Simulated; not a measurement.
# Si2S2O8, a composed functional: a self-consistent calculation at fixed positions

Program: an electronic-structure code (development build), plane waves with its own PAW datasets. The cell is a known structure type with other elements put in, then strained and with its atoms displaced. It was generated, and needn't be a real material.

## Input

Lengths are in Å, energies in eV and positions fractional. Keys for the starting density, mixing and convergence are left out.

```yaml
crystal:
  lattice:
    - [2.613792, 3.943574, 0.052527]
    - [2.64144, -3.961726, -0.070804]
    - [0.022947, -0.101659, -6.558426]
  atoms:
    - { symbol: Si, position: [0.014807, 0.009825, 0.002624] }
    - { symbol: Si, position: [0.004292, 0.009, 0.499459] }
    - { symbol: S, position: [0.382751, 0.639845, 0.751522] }
    - { symbol: S, position: [0.63386, 0.371959, 0.242618] }
    - { symbol: O, position: [0.257373, 0.748028, 0.935172] }
    - { symbol: O, position: [0.735425, 0.248188, 0.44282] }
    - { symbol: O, position: [0.743925, 0.251591, 0.060009] }
    - { symbol: O, position: [0.247837, 0.747998, 0.551657] }
    - { symbol: O, position: [0.727757, 0.785631, 0.754495] }
    - { symbol: O, position: [0.282932, 0.223879, 0.248177] }
    - { symbol: O, position: [0.781715, 0.719283, 0.25403] }
    - { symbol: O, position: [0.228674, 0.293648, 0.751026] }
kpoints:
  mp_grid: { grid: [4, 4, 3], shift: [0.5, 0.5, 0.5] }
magnetization:
  spin_polarized: false
scf:
  occupations: { method: gaussian, width: 0.014 }
  lower_state_search: "off"
hamiltonian:
  pseudopotentials: { kind: paw }
  xc: { exchange: r2scan, correlation: pbesol }
basis:
  ecutwfc: 500
```

## Result

- Free energy: -7647.3758 eV per cell, -637.2813 eV per atom (its zero depends on the PAW datasets)
- Energy extrapolated to zero smearing: -7647.3758 eV per cell
- Valence electrons: 68
- k-points at the start of the run: 24
- Spin: not polarised

Electrons near each atom are the smooth valence density's integral over a sphere (radii in Å: Si 1.40, S 1.32, O 0.95). The spheres may overlap, only waves up to 11 Å⁻¹ are summed, and the values aren't ionic charges.

| Atom | Electrons |
|---|---|
| Si 1 | 3.35 |
| Si 2 | 3.36 |
| S 3 | 8.95 |
| S 4 | 9.00 |
| O 5 | 5.91 |
| O 6 | 5.89 |
| O 7 | 5.92 |
| O 8 | 5.85 |
| O 9 | 5.97 |
| O 10 | 5.96 |
| O 11 | 5.94 |
| O 12 | 5.95 |

Long-wave Fourier components of the smooth valence density, as its integral over the cell times exp(-iG·r), in electrons:

| h k l | d, Å | Re | Im |
|---|---|---|---|
| 0 0 1 | 6.556 | 0.14 | -0.07 |
| 0 1 0 | 4.390 | -1.44 | 0.00 |
| 1 0 0 | 4.362 | -2.10 | 0.01 |
| 1 -1 0 | 3.951 | 1.23 | -0.31 |
| 0 1 1 | 3.687 | -11.8 | -0.27 |
| 1 0 -1 | 3.651 | -11.5 | 0.13 |
| 1 0 1 | 3.613 | 11.0 | 0.01 |
| 0 1 -1 | 3.609 | 11.3 | -0.22 |
| 1 -1 -1 | 3.432 | 13.1 | 0.26 |
| 1 -1 1 | 3.338 | -12.2 | 0.38 |
| 0 0 2 | 3.278 | -7.31 | 0.70 |
| 0 1 2 | 2.656 | 2.72 | -0.05 |
| 1 0 -2 | 2.635 | 3.04 | 0.02 |
| 1 1 0 | 2.627 | 4.46 | 1.16 |

This state isn't known to be the ground state.
